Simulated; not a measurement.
# La2Lu2S6, a composed functional: a self-consistent calculation at fixed positions

Program: an electronic-structure code (development build), plane waves with its own PAW datasets. The cell is a known structure type with other elements put in, at an estimated volume. It was generated, and needn't be a real material.

## Input

Lengths are in Å, energies in eV and positions fractional. Keys for the starting density, mixing and convergence are left out.

```yaml
crystal:
  lattice:
    - [3.861052, 0.0, 0.0]
    - [1.930526, -6.283416, 0.0]
    - [0.0, 0.0, -9.528717]
  atoms:
    - { symbol: La, position: [0.74841, 0.50318, 0.75] }
    - { symbol: La, position: [0.25159, 0.49682, 0.25] }
    - { symbol: Lu, position: [0.0, 0.0, 0.0] }
    - { symbol: Lu, position: [0.0, 0.0, 0.5] }
    - { symbol: S, position: [0.35586, 0.28828, 0.93729] }
    - { symbol: S, position: [0.64414, 0.71172, 0.43729] }
    - { symbol: S, position: [0.64414, 0.71172, 0.06271] }
    - { symbol: S, position: [0.35586, 0.28828, 0.56271] }
    - { symbol: S, position: [0.08739, 0.82522, 0.75] }
    - { symbol: S, position: [0.91261, 0.17478, 0.25] }
kpoints:
  mp_grid: { grid: [4, 2, 1], shift: [0, 0, 0] }
magnetization:
  spin_polarized: false
scf:
  occupations: { method: fermi_dirac }
hamiltonian:
  pseudopotentials: { kind: paw }
  xc:
    exchange: pbe
    correlation: pbe
    exx: { coeff: 0.192, omega: 0.147 }
basis:
  ecutwfc: 420
```

## Result

The hybrid ran on the mesh above. Its free energy and density were then corrected to a 5×3×2 mesh, by adding the change that a PBE run showed between the two meshes.

- Free energy: -47408.9465 eV per cell, -4740.8946 eV per atom (its zero depends on the PAW datasets)
- Valence electrons: 108
- k-points at the start of the run: 6
- Spin: not polarised

Electrons near each atom are the smooth valence density's integral over a sphere (radii in Å: La 1.40, Lu 1.40, S 1.32). The spheres may overlap, only waves up to 11 Å⁻¹ are summed, and the values aren't ionic charges.

| Atom | Electrons |
|---|---|
| La 1 | 8.14 |
| La 2 | 8.14 |
| Lu 3 | 22.84 |
| Lu 4 | 22.84 |
| S 5 | 5.42 |
| S 6 | 5.42 |
| S 7 | 5.42 |
| S 8 | 5.42 |
| S 9 | 5.52 |
| S 10 | 5.52 |

Long-wave Fourier components of the smooth valence density, as its integral over the cell times exp(-iG·r), in electrons:

| h k l | d, Å | Re | Im |
|---|---|---|---|
| 0 1 0 | 6.283 | 27.9 | 0.00 |
| 0 1 1 | 5.246 | -1.71 | 0.00 |
| 0 1 -1 | 5.246 | 1.71 | 0.00 |
| 0 0 2 | 4.764 | 31.5 | 0.00 |
| 0 1 2 | 3.796 | 43.6 | 0.00 |
| 0 1 -2 | 3.796 | 43.6 | 0.00 |
| 1 0 0 | 3.691 | 35.0 | 0.00 |
| 1 1 0 | 3.691 | 35.0 | 0.00 |
| 1 0 1 | 3.442 | -2.23 | 0.00 |
| 1 0 -1 | 3.442 | 2.23 | 0.00 |
| 1 1 1 | 3.442 | 2.23 | 0.00 |
| 1 1 -1 | 3.442 | -2.23 | 0.00 |
| 0 2 0 | 3.142 | 30.0 | 0.00 |
| 0 2 1 | 2.984 | -5.88 | 0.00 |

This state isn't known to be the ground state.
